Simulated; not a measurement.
# O4Cl2Cd2Bi2, Hartree-Fock: a self-consistent calculation at fixed positions

Program: an electronic-structure code (development build), plane waves with its own PAW datasets. The cell matches entry 2012362 of the Crystallography Open Database, at 0.993 times its volume per atom.

## Input

Lengths are in Å, energies in eV and positions fractional. Keys for the starting density, mixing and convergence are left out.

```yaml
crystal:
  lattice:
    - [7.568721, 0.0, 0.0]
    - [0.0, 4.129291, 0.0]
    - [-1.208015, 0.0, 5.922211]
  atoms:
    - { symbol: O, position: [0.864, 0.25, 0.513] }
    - { symbol: O, position: [0.136, 0.75, 0.487] }
    - { symbol: O, position: [0.4, 0.25, 0.555] }
    - { symbol: O, position: [0.6, 0.75, 0.445] }
    - { symbol: Cl, position: [0.8182, 0.75, 0.036] }
    - { symbol: Cl, position: [0.1818, 0.25, 0.964] }
    - { symbol: Cd, position: [0.9092, 0.75, 0.6637] }
    - { symbol: Cd, position: [0.0908, 0.25, 0.3363] }
    - { symbol: Bi, position: [0.5954, 0.25, 0.3101] }
    - { symbol: Bi, position: [0.4046, 0.75, 0.6899] }
kpoints:
  mp_grid: { grid: [2, 3, 2], shift: [0, 0, 0] }
magnetization:
  spin_polarized: false
scf:
  occupations: { method: fermi_dirac }
hamiltonian:
  pseudopotentials: { kind: paw }
  xc: hf
basis:
  ecutwfc: 420
```

## Result

The hybrid ran on the mesh above. Its free energy and density were then corrected to a 3×4×3 mesh, by adding the change that a PBE run showed between the two meshes.

- Free energy: -45284.1162 eV per cell, -4528.4116 eV per atom (its zero depends on the PAW datasets)
- Valence electrons: 108
- k-points at the start of the run: 8
- Spin: not polarised

Electrons near each atom are the smooth valence density's integral over a sphere (radii in Å: O 0.95, Cl 1.28, Cd 1.40, Bi 1.40). The spheres may overlap, only waves up to 11 Å⁻¹ are summed, and the values aren't ionic charges.

| Atom | Electrons |
|---|---|
| O 1 | 5.81 |
| O 2 | 5.81 |
| O 3 | 5.84 |
| O 4 | 5.84 |
| Cl 5 | 6.32 |
| Cl 6 | 6.32 |
| Cd 7 | 18.63 |
| Cd 8 | 18.63 |
| Bi 9 | 12.60 |
| Bi 10 | 12.60 |

Long-wave Fourier components of the smooth valence density, as the integral over the cell of the density times exp(-iG·r), in electrons:

| h k l | d, Å | Re | Im |
|---|---|---|---|
| 1 0 0 | 7.416 | 13.1 | 0.00 |
| 0 0 1 | 5.922 | -37.7 | 0.00 |
| 1 0 -1 | 5.157 | -2.24 | 0.00 |
| 1 0 1 | 4.234 | -3.10 | 0.00 |
| 2 0 0 | 3.708 | 15.3 | 0.00 |
| 1 1 0 | 3.608 | -12.1 | 0.00 |
| 1 -1 0 | 3.608 | 12.1 | 0.00 |
| 2 0 -1 | 3.470 | 25.3 | 0.00 |
| 0 1 1 | 3.387 | -35.1 | 0.00 |
| 0 1 -1 | 3.387 | 35.1 | 0.00 |
| 1 1 -1 | 3.223 | 4.29 | 0.00 |
| 1 -1 -1 | 3.223 | -4.29 | 0.00 |
| 1 0 -2 | 2.961 | -5.62 | 0.00 |
| 0 0 2 | 2.961 | -1.40 | 0.00 |

This state isn't known to be the ground state.
